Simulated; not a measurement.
# Er2Cs2Se6Zn2, PBE: a self-consistent calculation at fixed positions

Program: an electronic-structure code (development build), plane waves with its own PAW datasets. The cell is strained, with displaced atoms. It was generated, and needn't be a real material.

## Input

Lengths are in Å, energies in eV and positions fractional. Keys for the starting density, mixing and convergence are left out.

```yaml
crystal:
  lattice:
    - [4.116087, 0.00303, 0.006223]
    - [2.052222, -7.879494, 0.042001]
    - [-0.016412, 0.053394, -10.75456]
  atoms:
    - { symbol: Er, position: [0.998286, 0.000663, 0.996662] }
    - { symbol: Er, position: [0.004362, 0.998448, 0.498153] }
    - { symbol: Cs, position: [0.75286, 0.512346, 0.745577] }
    - { symbol: Cs, position: [0.246235, 0.477811, 0.250993] }
    - { symbol: Se, position: [0.38187, 0.242132, 0.94079] }
    - { symbol: Se, position: [0.635232, 0.764537, 0.444864] }
    - { symbol: Se, position: [0.619751, 0.76873, 0.052793] }
    - { symbol: Se, position: [0.368312, 0.237284, 0.553596] }
    - { symbol: Se, position: [0.059086, 0.891697, 0.747081] }
    - { symbol: Se, position: [0.940776, 0.108923, 0.245955] }
    - { symbol: Zn, position: [0.460936, 0.070661, 0.752228] }
    - { symbol: Zn, position: [0.536981, 0.915547, 0.244724] }
kpoints:
  mp_grid: { grid: [5, 3, 2], shift: [0.0, 0.5, 0.5] }
magnetization:
  spin_polarized: false
scf:
  occupations: { method: fermi_dirac }
  lower_state_search: "off"
hamiltonian:
  pseudopotentials: { kind: paw }
  xc: pbe
basis:
  ecutwfc: 420
```

## Result

- Free energy: -74981.7621 eV per cell, -6248.4802 eV per atom (its zero depends on the PAW datasets)
- Energy extrapolated to zero smearing: -74981.1720 eV per cell
- Valence electrons: 182
- k-points at the start of the run: 15
- Spin: not polarised

Electrons near each atom are the smooth valence density's integral over a sphere (radii in Å: Er 1.40, Cs 1.40, Se 1.40, Zn 1.40). The spheres may overlap, only waves up to 11 Å⁻¹ are summed, and the values aren't ionic charges.

| Atom | Electrons |
|---|---|
| Er 1 | 19.98 |
| Er 2 | 19.97 |
| Cs 3 | 6.68 |
| Cs 4 | 6.68 |
| Se 5 | 15.07 |
| Se 6 | 15.07 |
| Se 7 | 15.11 |
| Se 8 | 15.06 |
| Se 9 | 15.14 |
| Se 10 | 15.11 |
| Zn 11 | 11.36 |
| Zn 12 | 11.36 |

Long-wave Fourier components of the smooth valence density, as its integral over the cell times exp(-iG·r), in electrons:

| h k l | d, Å | Re | Im |
|---|---|---|---|
| 0 0 1 | 10.754 | 0.26 | 0.65 |
| 0 1 0 | 7.881 | 74.1 | 0.35 |
| 0 1 -1 | 6.387 | -9.43 | -0.62 |
| 0 1 1 | 6.327 | 10.8 | -0.14 |
| 0 0 2 | 5.377 | 19.7 | 0.41 |
| 0 1 -2 | 4.462 | 10.3 | 0.43 |
| 0 1 2 | 4.421 | 11.7 | -0.08 |
| 1 0 0 | 3.984 | 3.35 | -0.11 |
| 1 1 0 | 3.981 | -0.87 | -0.11 |
| 0 2 0 | 3.940 | 8.33 | 3.62 |
| 1 1 -1 | 3.740 | 15.5 | 0.19 |
| 1 0 -1 | 3.736 | -18.6 | 1.04 |
| 1 0 1 | 3.735 | 15.0 | 0.63 |
| 1 1 1 | 3.727 | -13.2 | 0.76 |

This state isn't known to be the ground state.
